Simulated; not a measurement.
# Cd3Sb4Ca2, PBE: a self-consistent calculation at fixed positions

Program: an electronic-structure code (development build), plane waves with its own PAW datasets. The cell is a crystal's, with a point defect. It was generated, and needn't be a real material.

## Input

Lengths are in Å, energies in eV and positions fractional. Keys for the starting density, mixing and convergence are left out.

```yaml
crystal:
  lattice:
    - [7.091805, 4.06983, -0.03448]
    - [-2.353733, 4.052159, -0.017526]
    - [-0.013852, -0.041068, 7.749925]
  atoms:
    - { symbol: Cd, position: [0.171955, 0.49936, 0.633662] }
    - { symbol: Cd, position: [0.342433, 0.998021, 0.369783] }
    - { symbol: Cd, position: [0.827852, 0.507608, 0.375267] }
    - { symbol: Sb, position: [0.167379, 0.500465, 0.243076] }
    - { symbol: Sb, position: [0.665506, 0.002501, 0.239944] }
    - { symbol: Sb, position: [0.330322, 0.992157, 0.761402] }
    - { symbol: Sb, position: [0.832696, 0.499076, 0.760516] }
    - { symbol: Ca, position: [0.003348, 0.993155, 0.000877] }
    - { symbol: Ca, position: [0.503922, 0.497306, 0.992365] }
kpoints:
  mp_grid: { grid: [3, 4, 3], shift: [0.0, 0.0, 0.0] }
magnetization:
  spin_polarized: false
scf:
  occupations: { method: fermi_dirac }
  lower_state_search: "off"
hamiltonian:
  pseudopotentials: { kind: paw }
  xc: pbe
basis:
  ecutwfc: 420
```

## Result

- Free energy: -54338.2120 eV per cell, -6037.5791 eV per atom (its zero depends on the PAW datasets)
- Energy extrapolated to zero smearing: -54338.1164 eV per cell
- Valence electrons: 140
- k-points at the start of the run: 19
- Spin: not polarised

Electrons near each atom are the smooth valence density's integral over a sphere (radii in Å: Cd 1.40, Sb 1.40, Ca 1.40). The spheres may overlap, only waves up to 11 Å⁻¹ are summed, and the values aren't ionic charges.

| Atom | Electrons |
|---|---|
| Cd 1 | 18.69 |
| Cd 2 | 18.69 |
| Cd 3 | 18.67 |
| Sb 4 | 13.16 |
| Sb 5 | 13.14 |
| Sb 6 | 13.14 |
| Sb 7 | 13.04 |
| Ca 8 | 8.37 |
| Ca 9 | 8.36 |

Long-wave Fourier components of the smooth valence density, as its integral over the cell times exp(-iG·r), in electrons:

| h k l | d, Å | Re | Im |
|---|---|---|---|
| 1 0 0 | 8.176 | 7.39 | -15.8 |
| 0 0 1 | 7.750 | -17.4 | -12.5 |
| 1 0 -1 | 5.648 | -16.6 | 2.31 |
| 1 0 1 | 5.601 | 6.84 | 16.7 |
| 0 1 0 | 4.686 | -16.6 | 1.50 |
| 2 0 0 | 4.088 | -32.6 | 13.5 |
| 1 -1 0 | 4.075 | -31.9 | -14.0 |
| 1 1 0 | 4.056 | -31.5 | -13.1 |
| 0 1 -1 | 4.023 | 11.1 | 12.0 |
| 0 1 1 | 3.997 | 11.2 | -12.8 |
| 0 0 2 | 3.875 | -31.7 | 16.7 |
| 2 0 -1 | 3.628 | 34.0 | -14.2 |
| 1 -1 1 | 3.610 | 32.8 | 13.9 |
| 1 1 -1 | 3.610 | 19.5 | 1.87 |

This state isn't known to be the ground state.
